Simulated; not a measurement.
# CdLuO2, ωPBEh: a self-consistent calculation at fixed positions

Program: an electronic-structure code (development build), plane waves with its own PAW datasets. The cell is a known structure type with other elements put in, at an estimated volume. It was generated, and needn't be a real material.

## Input

Lengths are in Å, energies in eV and positions fractional. Keys for the starting density, mixing and convergence are left out.

```yaml
crystal:
  lattice:
    - [3.090371, 0.0, 0.0]
    - [-1.545186, 2.676343, 0.0]
    - [0.0, -1.784226, 5.802017]
  atoms:
    - { symbol: Cd, position: [0.0, 0.0, 0.0] }
    - { symbol: Lu, position: [0.5, 0.0, 0.5] }
    - { symbol: O, position: [0.223, 0.446, 0.669] }
    - { symbol: O, position: [0.777, 0.554, 0.331] }
kpoints:
  mp_grid: { grid: [5, 5, 2], shift: [0, 0, 0] }
magnetization:
  spin_polarized: false
scf:
  occupations: { method: fermi_dirac, width: 0.0313 }
hamiltonian:
  pseudopotentials: { kind: paw }
  xc: wpbeh
basis:
  ecutwfc: 420
```

## Result

The hybrid ran on the mesh above. Its free energy and density were then corrected to a 7×7×3 mesh, by adding the change that a PBE run showed between the two meshes.

- Free energy: -24115.3534 eV per cell, -6028.8384 eV per atom (its zero depends on the PAW datasets)
- Valence electrons: 57
- k-points at the start of the run: 18
- Spin: not polarised

Electrons near each atom are the smooth valence density's integral over a sphere (radii in Å: Cd 1.40, Lu 1.40, O 0.95). The spheres may overlap, only waves up to 11 Å⁻¹ are summed, and the values aren't ionic charges.

| Atom | Electrons |
|---|---|
| Cd 1 | 18.64 |
| Lu 2 | 24.12 |
| O 3 | 5.92 |
| O 4 | 5.92 |

Long-wave Fourier components of the smooth valence density, as its integral over the cell times exp(-iG·r), in electrons:

| h k l | d, Å | Re | Im |
|---|---|---|---|
| 0 0 1 | 5.802 | -10.0 | 0.00 |
| 0 0 2 | 2.901 | 25.5 | 0.00 |
| 0 1 -1 | 2.645 | -2.28 | 0.00 |
| 1 0 0 | 2.645 | -2.28 | 0.00 |
| 1 -1 0 | 2.645 | -2.28 | 0.00 |
| 1 0 -1 | 2.558 | 19.9 | 0.00 |
| 0 1 0 | 2.558 | 19.9 | 0.00 |
| 1 -1 1 | 2.558 | 19.9 | 0.00 |
| 0 1 -2 | 2.280 | 30.7 | 0.00 |
| 1 0 1 | 2.280 | 30.7 | 0.00 |
| 1 -1 -1 | 2.280 | 30.7 | 0.00 |
| 1 0 -2 | 2.122 | 1.61 | 0.00 |
| 0 1 1 | 2.122 | 1.61 | 0.00 |
| 1 -1 2 | 2.122 | 1.61 | 0.00 |

This state isn't known to be the ground state.
